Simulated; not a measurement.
# Cu2F4, a composed functional: a self-consistent calculation at fixed positions

Program: an electronic-structure code (development build), plane waves with its own PAW datasets. The cell matches entry 9009094 of the Crystallography Open Database, at 0.977 times its volume per atom.

## Input

Lengths are in Å, energies in eV and positions fractional. Keys for the starting density, mixing and convergence are left out.

```yaml
crystal:
  lattice:
    - [4.55495, 0.0, 0.0]
    - [0.0, 4.505332, 0.0]
    - [-0.382675, 0.0, 3.27235]
  atoms:
    - { symbol: Cu, position: [0.0, 0.0, 0.0], spin: 1.0 }
    - { symbol: Cu, position: [0.5, 0.5, 0.5], spin: -1.0 }
    - { symbol: F, position: [0.3, 0.3, 0.044] }
    - { symbol: F, position: [0.2, 0.8, 0.456] }
    - { symbol: F, position: [0.7, 0.7, 0.956] }
    - { symbol: F, position: [0.8, 0.2, 0.544] }
kpoints:
  mp_grid: { grid: [4, 4, 6], shift: [0, 0, 0] }
magnetization:
  spin_polarized: true
scf:
  occupations: { method: fermi_dirac, width: 0.0629 }
hamiltonian:
  pseudopotentials: { kind: paw }
  xc:
    exchange: pbe
    correlation: pbe
    exx: { coeff: 0.467, omega: 0.13 }
basis:
  ecutwfc: 420
```

## Result

- Free energy: -16480.4403 eV per cell, -2746.7401 eV per atom (its zero depends on the PAW datasets)
- Energy extrapolated to zero smearing: -16480.4403 eV per cell
- Valence electrons: 66
- k-points at the start of the run: 52
- Spin: collinear
- Total spin moment of the cell: about 0.0 μB

Electrons near each atom are the smooth valence density's integral over a sphere (radii in Å: Cu 1.40, F 0.96). The spheres may overlap, only waves up to 11 Å⁻¹ are summed, and the values aren't ionic charges. The spin moments are the program's own, from other spheres that don't overlap.

| Atom | Electrons | Spin moment, μB |
|---|---|---|
| Cu 1 | 18.88 | 0.88 |
| Cu 2 | 18.88 | -0.88 |
| F 3 | 6.83 | 0.00 |
| F 4 | 6.83 | 0.00 |
| F 5 | 6.83 | 0.00 |
| F 6 | 6.83 | 0.00 |

Long-wave Fourier components of the smooth valence density, as its integral over the cell times exp(-iG·r), in electrons:

| h k l | d, Å | Re | Im |
|---|---|---|---|
| 1 1 0 | 3.192 | 31.6 | 0.00 |
| 1 -1 0 | 3.192 | 31.6 | 0.00 |
| 1 0 -1 | 2.811 | 27.1 | 0.00 |
| 0 1 1 | 2.648 | 21.0 | 0.00 |
| 0 1 -1 | 2.648 | 21.0 | 0.00 |
| 1 0 1 | 2.516 | 15.4 | 0.00 |
| 1 1 -1 | 2.385 | -18.0 | 0.00 |
| 1 -1 -1 | 2.385 | 18.0 | 0.00 |
| 2 0 0 | 2.262 | 10.2 | 0.00 |
| 0 2 0 | 2.253 | 10.2 | 0.00 |
| 1 1 1 | 2.197 | -14.0 | 0.00 |
| 1 -1 1 | 2.197 | 14.0 | 0.00 |
| 2 1 0 | 2.022 | 9.20 | 0.00 |
| 2 -1 0 | 2.022 | -9.20 | 0.00 |

This state isn't known to be the ground state.
